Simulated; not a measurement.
# Ir2Ga2, a composed functional: a self-consistent calculation at fixed positions

Program: an electronic-structure code (development build), plane waves with its own PAW datasets. The cell is disordered. It was generated, and needn't be a real material.

## Input

Lengths are in Å, energies in eV and positions fractional. Keys for the starting density, mixing and convergence are left out.

```yaml
crystal:
  lattice:
    - [3.564315, -0.245072, -0.201914]
    - [0.267512, 4.461754, 0.476025]
    - [-0.376031, 0.236372, 3.453074]
  atoms:
    - { symbol: Ir, position: [0.720654, 0.188913, 0.554082] }
    - { symbol: Ir, position: [0.214133, 0.560452, 0.77714] }
    - { symbol: Ga, position: [0.65132, 0.718417, 0.306724] }
    - { symbol: Ga, position: [0.156859, 0.05716, 0.150925] }
kpoints:
  mp_grid: { grid: [5, 4, 5], shift: [0.5, 0.0, 0.0] }
magnetization:
  spin_polarized: false
scf:
  occupations: { method: fermi_dirac }
  lower_state_search: "off"
hamiltonian:
  pseudopotentials: { kind: paw }
  xc: { exchange: r2scan, correlation: pbesol }
basis:
  ecutwfc: 500
```

## Result

- Free energy: -31513.4807 eV per cell, -7878.3702 eV per atom (its zero depends on the PAW datasets)
- Energy extrapolated to zero smearing: -31513.4544 eV per cell
- Valence electrons: 60
- k-points at the start of the run: 51
- Spin: not polarised

Electrons near each atom are the smooth valence density's integral over a sphere (radii in Å: Ir 1.40, Ga 1.40). The spheres may overlap, only waves up to 11 Å⁻¹ are summed, and the values aren't ionic charges.

| Atom | Electrons |
|---|---|
| Ir 1 | 16.49 |
| Ir 2 | 16.32 |
| Ga 3 | 13.09 |
| Ga 4 | 12.99 |

Long-wave Fourier components of the smooth valence density, as its integral over the cell times exp(-iG·r), in electrons:

| h k l | d, Å | Re | Im |
|---|---|---|---|
| 0 1 0 | 4.432 | 0.64 | -0.60 |
| 1 0 0 | 3.527 | 0.17 | -0.09 |
| 0 0 1 | 3.384 | -6.39 | -2.25 |
| 0 1 1 | 2.935 | 5.60 | -8.68 |
| 1 1 0 | 2.778 | 5.27 | -0.73 |
| 1 -1 0 | 2.742 | 0.75 | 7.85 |
| 1 0 -1 | 2.677 | -0.05 | -18.5 |
| 0 1 -1 | 2.497 | -3.82 | 14.2 |
| 1 -1 -1 | 2.425 | 15.3 | 14.7 |
| 1 0 1 | 2.260 | 10.6 | -11.7 |
| 0 2 0 | 2.216 | -1.21 | -17.4 |
| 1 1 -1 | 2.178 | 16.2 | -10.8 |
| 1 1 1 | 2.118 | -20.1 | 1.61 |
| 0 2 1 | 2.013 | 8.95 | 5.91 |

This state isn't known to be the ground state.
